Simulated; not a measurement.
# Sb2I6, PBE with spin-orbit coupling: a self-consistent calculation at fixed positions

Program: an electronic-structure code (development build), plane waves with its own PAW datasets. The cell is a known structure type with other elements put in, at an estimated volume. It was generated, and needn't be a real material.

## Input

Lengths are in Å, energies in eV and positions fractional. Keys for the starting density, mixing and convergence are left out.

```yaml
crystal:
  lattice:
    - [6.840922, 0.0, 0.0]
    - [0.0, 6.840922, 0.0]
    - [0.0, 0.0, 6.840922]
  atoms:
    - { symbol: Sb, position: [0.0, 0.0, 0.0] }
    - { symbol: Sb, position: [0.5, 0.5, 0.5] }
    - { symbol: I, position: [0.0, 0.5, 0.25] }
    - { symbol: I, position: [0.0, 0.5, 0.75] }
    - { symbol: I, position: [0.25, 0.0, 0.5] }
    - { symbol: I, position: [0.75, 0.0, 0.5] }
    - { symbol: I, position: [0.5, 0.75, 0.0] }
    - { symbol: I, position: [0.5, 0.25, 0.0] }
kpoints:
  mp_grid: { grid: [3, 3, 3], shift: [0.0, 0.0, 0.0] }
magnetization:
  noncollinear: true
  spin_orbit: true
scf:
  occupations: { method: fermi_dirac }
hamiltonian:
  pseudopotentials: { kind: paw_fr }
  xc: pbe
basis:
  ecutwfc: 420
```

## Result

- Free energy: -58067.0386 eV per cell, -7258.3798 eV per atom (its zero depends on the PAW datasets)
- Energy extrapolated to zero smearing: -58066.9103 eV per cell
- Valence electrons: 132
- k-points at the start of the run: 4
- Spin: spinor wavefunctions, with every site's spin moment under 0.01 μB

Electrons near each atom are the smooth valence density's integral over a sphere (radii in Å: Sb 1.40, I 1.40). The spheres may overlap, only waves up to 11 Å⁻¹ are summed, and the values aren't ionic charges.

| Atom | Electrons |
|---|---|
| Sb 1 | 12.61 |
| Sb 2 | 12.61 |
| I 3 | 14.94 |
| I 4 | 14.94 |
| I 5 | 14.94 |
| I 6 | 14.94 |
| I 7 | 14.94 |
| I 8 | 14.94 |

Long-wave Fourier components of the smooth valence density, as its integral over the cell times exp(-iG·r), in electrons:

| h k l | d, Å | Re | Im |
|---|---|---|---|
| 0 1 1 | 4.837 | -3.88 | 0.00 |
| 0 1 -1 | 4.837 | -3.88 | 0.00 |
| 1 0 1 | 4.837 | -3.88 | 0.00 |
| 1 0 -1 | 4.837 | -3.88 | 0.00 |
| 1 1 0 | 4.837 | -3.88 | 0.00 |
| 1 -1 0 | 4.837 | -3.88 | 0.00 |
| 0 0 2 | 3.421 | 41.4 | 0.00 |
| 0 2 0 | 3.421 | 41.4 | 0.00 |
| 2 0 0 | 3.421 | 41.4 | 0.00 |
| 0 1 2 | 3.059 | 41.0 | 0.00 |
| 0 1 -2 | 3.059 | 41.0 | 0.00 |
| 0 2 1 | 3.059 | -41.0 | 0.00 |
| 0 2 -1 | 3.059 | -41.0 | 0.00 |
| 1 0 2 | 3.059 | -41.0 | 0.00 |

This state isn't known to be the ground state.
